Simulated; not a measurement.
# Ba2F4, a composed functional: a self-consistent calculation at fixed positions

Program: an electronic-structure code (development build), plane waves with its own PAW datasets. The cell is strained, with displaced atoms. It was generated, and needn't be a real material.

## Input

Lengths are in Å, energies in eV and positions fractional. Keys for the starting density, mixing and convergence are left out.

```yaml
crystal:
  lattice:
    - [-2.976133, 0.006368, 3.038309]
    - [3.007089, -0.008181, 3.069265]
    - [-0.014548, 6.043802, -0.001813]
  atoms:
    - { symbol: Ba, position: [0.012679, 0.023687, 0.999152] }
    - { symbol: Ba, position: [0.489968, 0.518549, 0.512628] }
    - { symbol: F, position: [0.002488, 0.495107, 0.282209] }
    - { symbol: F, position: [0.475606, 0.013854, 0.7591] }
    - { symbol: F, position: [0.961871, 0.495118, 0.743996] }
    - { symbol: F, position: [0.496247, 0.998445, 0.257492] }
kpoints:
  mp_grid: { grid: [4, 4, 3], shift: [0.5, 0.5, 0.0] }
magnetization:
  spin_polarized: false
scf:
  occupations: { method: fermi_dirac }
  lower_state_search: "off"
hamiltonian:
  pseudopotentials: { kind: paw }
  xc: { exchange: r2scan, correlation: pbesol }
basis:
  ecutwfc: 500
```

## Result

- Free energy: -15207.5667 eV per cell, -2534.5944 eV per atom (its zero depends on the PAW datasets)
- Energy extrapolated to zero smearing: -15207.5667 eV per cell
- Valence electrons: 48
- k-points at the start of the run: 24
- Spin: not polarised

Electrons near each atom are the smooth valence density's integral over a sphere (radii in Å: Ba 1.40, F 0.96). The spheres may overlap, only waves up to 11 Å⁻¹ are summed, and the values aren't ionic charges.

| Atom | Electrons |
|---|---|
| Ba 1 | 7.40 |
| Ba 2 | 7.44 |
| F 3 | 6.77 |
| F 4 | 6.78 |
| F 5 | 6.78 |
| F 6 | 6.76 |

Long-wave Fourier components of the smooth valence density, as its integral over the cell times exp(-iG·r), in electrons:

| h k l | d, Å | Re | Im |
|---|---|---|---|
| 0 0 1 | 6.044 | -1.57 | 0.71 |
| 0 1 0 | 4.296 | -0.05 | -1.06 |
| 1 0 0 | 4.252 | -0.13 | -0.50 |
| 0 1 -1 | 3.508 | 9.87 | -0.68 |
| 0 1 1 | 3.495 | 10.9 | -1.64 |
| 1 0 1 | 3.483 | 6.68 | -0.45 |
| 1 0 -1 | 3.473 | 8.08 | 0.18 |
| 1 1 0 | 3.054 | -15.3 | -3.15 |
| 0 0 2 | 3.022 | -15.0 | 2.44 |
| 1 -1 0 | 2.991 | -15.2 | -1.45 |
| 1 1 -1 | 2.726 | -0.41 | -0.78 |
| 1 1 1 | 2.725 | 2.64 | -0.09 |
| 1 -1 1 | 2.686 | 3.68 | 0.01 |
| 1 -1 -1 | 2.676 | -1.23 | -0.78 |

This state isn't known to be the ground state.
